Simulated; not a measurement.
# Mn2O8V2, r2SCAN: a self-consistent calculation at fixed positions

Program: an electronic-structure code (development build), plane waves with its own PAW datasets. The cell is a known structure type with other elements put in, at an estimated volume. It was generated, and needn't be a real material.

## Input

Lengths are in Å, energies in eV and positions fractional. Keys for the starting density, mixing and convergence are left out.

```yaml
crystal:
  lattice:
    - [4.67340057, 0.0, 0.0]
    - [0.0, 5.75192469, 0.0]
    - [-0.00261176, 0.0, 4.98596331]
  atoms:
    - { symbol: Mn, position: [0.5, 0.6616, 0.25] }
    - { symbol: Mn, position: [0.5, 0.3384, 0.75] }
    - { symbol: O, position: [0.2241, 0.1105, 0.9204] }
    - { symbol: O, position: [0.7759, 0.1105, 0.5796] }
    - { symbol: O, position: [0.7759, 0.8895, 0.0796] }
    - { symbol: O, position: [0.2241, 0.8895, 0.4204] }
    - { symbol: O, position: [0.2644, 0.3772, 0.3953] }
    - { symbol: O, position: [0.7356, 0.3772, 0.1047] }
    - { symbol: O, position: [0.7356, 0.6228, 0.6047] }
    - { symbol: O, position: [0.2644, 0.6228, 0.8953] }
    - { symbol: V, position: [0.0, 0.1786, 0.25] }
    - { symbol: V, position: [0.0, 0.8214, 0.75] }
kpoints:
  mp_grid: { grid: [4, 3, 4], shift: [0.5, 0.0, 0.5] }
magnetization:
  spin_polarized: false
scf:
  occupations: { method: fermi_dirac, width: 0.0307 }
  lower_state_search: "off"
hamiltonian:
  pseudopotentials: { kind: paw }
  xc: r2scan
basis:
  ecutwfc: 500
```

## Result

- Free energy: -18190.6999 eV per cell, -1515.8917 eV per atom (its zero depends on the PAW datasets)
- Energy extrapolated to zero smearing: -18190.6782 eV per cell
- Valence electrons: 104
- k-points at the start of the run: 16
- Spin: not polarised

Electrons near each atom are the smooth valence density's integral over a sphere (radii in Å: Mn 1.40, O 0.95, V 1.40). The spheres may overlap, only waves up to 11 Å⁻¹ are summed, and the values aren't ionic charges.

| Atom | Electrons |
|---|---|
| Mn 1 | 14.49 |
| Mn 2 | 14.49 |
| O 3 | 5.61 |
| O 4 | 5.61 |
| O 5 | 5.61 |
| O 6 | 5.61 |
| O 7 | 5.65 |
| O 8 | 5.65 |
| O 9 | 5.65 |
| O 10 | 5.65 |
| V 11 | 12.97 |
| V 12 | 12.97 |

Long-wave Fourier components of the smooth valence density, as the integral over the cell of the density times exp(-iG·r), in electrons:

| h k l | d, Å | Re | Im |
|---|---|---|---|
| 0 1 0 | 5.752 | -3.10 | 0.00 |
| 1 0 0 | 4.673 | -2.81 | 0.00 |
| 0 1 1 | 3.768 | 0.35 | 0.00 |
| 0 1 -1 | 3.768 | -0.35 | 0.00 |
| 1 1 0 | 3.627 | 23.4 | 0.00 |
| 1 -1 0 | 3.627 | 23.4 | 0.00 |
| 1 1 -1 | 2.934 | 29.7 | 0.00 |
| 1 -1 -1 | 2.934 | -29.7 | 0.00 |
| 1 1 1 | 2.933 | -29.9 | 0.00 |
| 1 -1 1 | 2.933 | 29.9 | 0.00 |
| 0 2 0 | 2.876 | -15.1 | 0.00 |
| 0 0 2 | 2.493 | -19.9 | 0.00 |
| 0 2 1 | 2.491 | -10.5 | 0.00 |
| 0 2 -1 | 2.491 | 10.5 | 0.00 |

This state isn't known to be the ground state. Spin polarisation was switched off, and a magnetic state may lie much lower.
